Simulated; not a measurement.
# Ba2F6RhNa, r2SCAN: a self-consistent calculation at fixed positions

Program: an electronic-structure code (development build), plane waves with its own PAW datasets. The cell is a known structure type with other elements put in, then strained and with its atoms displaced. It was generated, and needn't be a real material.

## Input

Lengths are in Å, energies in eV and positions fractional. Keys for the starting density, mixing and convergence are left out.

```yaml
crystal:
  lattice:
    - [0.003203, 4.175554, 4.238172]
    - [4.237027, -0.020099, 4.261475]
    - [4.245745, 4.207576, -0.028818]
  atoms:
    - { symbol: Ba, position: [0.219406, 0.274672, 0.244956] }
    - { symbol: Ba, position: [0.791073, 0.717339, 0.775177] }
    - { symbol: F, position: [0.769393, 0.24009, 0.222452] }
    - { symbol: F, position: [0.239876, 0.768459, 0.230185] }
    - { symbol: F, position: [0.227346, 0.77867, 0.760999] }
    - { symbol: F, position: [0.779975, 0.249404, 0.741384] }
    - { symbol: F, position: [0.232156, 0.251308, 0.76614] }
    - { symbol: F, position: [0.7625, 0.756095, 0.254369] }
    - { symbol: Rh, position: [0.006516, 0.00495, 0.960204] }
    - { symbol: Na, position: [0.515951, 0.478664, 0.536586] }
kpoints:
  mp_grid: { grid: [4, 4, 4], shift: [0.5, 0.0, 0.5] }
magnetization:
  spin_polarized: false
scf:
  occupations: { method: methfessel_paxton, width: 0.0143 }
  lower_state_search: "off"
hamiltonian:
  pseudopotentials: { kind: paw }
  xc: r2scan
basis:
  ecutwfc: 500
```

## Result

- Free energy: -24699.8258 eV per cell, -2469.9826 eV per atom (its zero depends on the PAW datasets)
- Energy extrapolated to zero smearing: -24699.8257 eV per cell
- Valence electrons: 88
- k-points at the start of the run: 32
- Spin: not polarised

Electrons near each atom are the smooth valence density's integral over a sphere (radii in Å: Ba 1.40, F 0.96, Rh 1.40, Na 1.40). The spheres may overlap, only waves up to 11 Å⁻¹ are summed, and the values aren't ionic charges.

| Atom | Electrons |
|---|---|
| Ba 1 | 7.32 |
| Ba 2 | 7.33 |
| F 3 | 6.73 |
| F 4 | 6.72 |
| F 5 | 6.86 |
| F 6 | 6.84 |
| F 7 | 6.77 |
| F 8 | 6.74 |
| Rh 9 | 17.12 |
| Na 10 | 8.73 |

Long-wave Fourier components of the smooth valence density, as its integral over the cell times exp(-iG·r), in electrons:

| h k l | d, Å | Re | Im |
|---|---|---|---|
| 0 0 1 | 4.917 | 9.73 | 5.19 |
| 0 1 0 | 4.903 | 6.60 | -1.63 |
| 1 1 1 | 4.872 | 8.09 | 3.98 |
| 1 0 0 | 4.867 | 13.6 | 0.08 |
| 1 1 0 | 4.264 | 22.2 | -2.62 |
| 0 1 1 | 4.240 | 22.5 | 1.99 |
| 1 0 1 | 4.201 | 22.5 | 1.19 |
| 0 1 -1 | 3.011 | 12.2 | -0.09 |
| 1 0 -1 | 3.008 | 13.0 | -4.13 |
| 1 2 1 | 3.005 | 13.4 | 1.56 |
| 1 1 2 | 2.989 | 11.7 | -1.91 |
| 1 -1 0 | 2.980 | 13.0 | -2.24 |
| 2 1 1 | 2.974 | 12.6 | 0.61 |
| 1 1 -1 | 2.577 | 2.10 | -4.66 |

This state isn't known to be the ground state.
